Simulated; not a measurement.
# RuSiPd3, PBE with spin-orbit coupling: a self-consistent calculation at fixed positions

Program: an electronic-structure code (development build), plane waves with its own PAW datasets. The cell is a known structure type with other elements put in, at an estimated volume. It was generated, and needn't be a real material.

## Input

Lengths are in Å, energies in eV and positions fractional. Keys for the starting density, mixing and convergence are left out.

```yaml
crystal:
  lattice:
    - [4.03610198, 0.0, 0.0]
    - [0.0, 4.03610198, 0.0]
    - [0.0, 0.0, 4.03610198]
  atoms:
    - { symbol: Ru, position: [0.0, 0.0, 0.0], spin: 2, spin_axis: [0.83979, -0.16256, -0.51801] }
    - { symbol: Si, position: [0.5, 0.5, 0.5] }
    - { symbol: Pd, position: [0.0, 0.5, 0.5], spin: 1, spin_axis: [0.83979, -0.16256, -0.51801] }
    - { symbol: Pd, position: [0.5, 0.0, 0.5], spin: 1, spin_axis: [0.83979, -0.16256, -0.51801] }
    - { symbol: Pd, position: [0.5, 0.5, 0.0], spin: 1, spin_axis: [0.83979, -0.16256, -0.51801] }
kpoints:
  mp_grid: { grid: [5, 5, 5], shift: [0.5, 0.5, 0.5] }
magnetization:
  noncollinear: true
  spin_orbit: true
scf:
  occupations: { method: fermi_dirac }
hamiltonian:
  pseudopotentials: { kind: paw_fr }
  xc: pbe
basis:
  ecutwfc: 420
```

## Result

- Free energy: -27434.3860 eV per cell, -5486.8772 eV per atom (its zero depends on the PAW datasets)
- Energy extrapolated to zero smearing: -27434.3083 eV per cell
- Valence electrons: 74
- k-points at the start of the run: 63
- Spin: spinor wavefunctions
- Total spin moment of the cell: about (0.1, 0.0, -0.1) μB

Electrons near each atom are the smooth valence density's integral over a sphere (radii in Å: Ru 1.40, Si 1.40, Pd 1.40). The spheres may overlap, only waves up to 11 Å⁻¹ are summed, and the values aren't ionic charges. The spin moments are the program's own, under a smooth weight round each atom that overlaps its neighbours', so an atom can show some of a neighbour's spin and they needn't add up to the total.

| Atom | Electrons | Spin moment (x, y, z), μB |
|---|---|---|
| Ru 1 | 14.92 | 0.06, -0.01, -0.04 |
| Si 2 | 7.47 | 0.00, 0.00, 0.00 |
| Pd 3 | 18.07 | 0.00, 0.00, 0.00 |
| Pd 4 | 18.07 | 0.00, 0.00, 0.00 |
| Pd 5 | 18.07 | 0.00, 0.00, 0.00 |

Long-wave Fourier components of the smooth valence density, as its integral over the cell times exp(-iG·r), in electrons:

| h k l | d, Å | Re | Im |
|---|---|---|---|
| 0 0 1 | 4.036 | -4.02 | 0.00 |
| 0 1 0 | 4.036 | -4.02 | 0.00 |
| 1 0 0 | 4.036 | -4.02 | 0.00 |
| 0 1 1 | 2.854 | -1.03 | 0.00 |
| 0 1 -1 | 2.854 | -1.03 | 0.00 |
| 1 0 1 | 2.854 | -1.03 | 0.00 |
| 1 0 -1 | 2.854 | -1.03 | 0.00 |
| 1 1 0 | 2.854 | -1.03 | 0.00 |
| 1 -1 0 | 2.854 | -1.03 | 0.00 |
| 1 1 1 | 2.330 | 34.0 | 0.00 |
| 1 1 -1 | 2.330 | 34.0 | 0.00 |
| 1 -1 1 | 2.330 | 34.0 | 0.00 |
| 1 -1 -1 | 2.330 | 34.0 | 0.00 |
| 0 0 2 | 2.018 | 28.4 | 0.00 |

This state isn't known to be the ground state.
